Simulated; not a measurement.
# O2CuPd, PBE: a self-consistent calculation at fixed positions

Program: an electronic-structure code (development build), plane waves with its own PAW datasets. The cell is a known structure type with other elements put in, then strained and with its atoms displaced. It was generated, and needn't be a real material.

## Input

Lengths are in Å, energies in eV and positions fractional. Keys for the starting density, mixing and convergence are left out.

```yaml
crystal:
  lattice:
    - [1.489561, 2.49697, -0.008478]
    - [-1.401602, 2.446187, 0.042602]
    - [-0.134797, -1.607034, 5.970587]
  atoms:
    - { symbol: O, position: [0.122616, 0.1547, 0.372307] }
    - { symbol: O, position: [0.928232, 0.850614, 0.628619] }
    - { symbol: Cu, position: [0.004242, 0.06318, 0.017883] }
    - { symbol: Pd, position: [0.515972, 0.525498, 0.468948] }
kpoints:
  mp_grid: { grid: [7, 7, 3], shift: [0.0, 0.5, 0.5] }
magnetization:
  spin_polarized: false
scf:
  occupations: { method: fermi_dirac, width: 0.1264 }
  lower_state_search: "off"
hamiltonian:
  pseudopotentials: { kind: paw }
  xc: pbe
basis:
  ecutwfc: 420
```

## Result

- Free energy: -14723.9239 eV per cell, -3680.9810 eV per atom (its zero depends on the PAW datasets)
- Energy extrapolated to zero smearing: -14723.8741 eV per cell
- Valence electrons: 49
- k-points at the start of the run: 74
- Spin: not polarised

Electrons near each atom are the smooth valence density's integral over a sphere (radii in Å: O 0.95, Cu 1.40, Pd 1.40). The spheres may overlap, only waves up to 11 Å⁻¹ are summed, and the values aren't ionic charges.

| Atom | Electrons |
|---|---|
| O 1 | 6.21 |
| O 2 | 5.83 |
| Cu 3 | 18.19 |
| Pd 4 | 19.88 |

Long-wave Fourier components of the smooth valence density, as its integral over the cell times exp(-iG·r), in electrons:

| h k l | d, Å | Re | Im |
|---|---|---|---|
| 0 0 1 | 5.979 | -5.65 | -4.98 |
| 0 0 2 | 2.989 | 24.3 | 1.06 |
| 1 0 0 | 2.500 | 9.72 | -0.41 |
| 1 0 -1 | 2.453 | 21.1 | -1.47 |
| 0 1 0 | 2.445 | 6.96 | -3.64 |
| 1 1 -1 | 2.442 | 9.22 | -0.72 |
| 1 1 0 | 2.390 | 20.8 | -7.73 |
| 0 1 -1 | 2.346 | 22.2 | -6.73 |
| 0 1 1 | 2.189 | 12.3 | -5.52 |
| 1 0 1 | 2.183 | 13.8 | 0.17 |
| 1 1 -2 | 2.150 | 11.8 | -6.20 |
| 1 0 -2 | 2.093 | 0.73 | 6.64 |
| 1 1 1 | 2.049 | -2.14 | -4.63 |
| 0 0 3 | 1.993 | 9.19 | -7.89 |

This state isn't known to be the ground state.
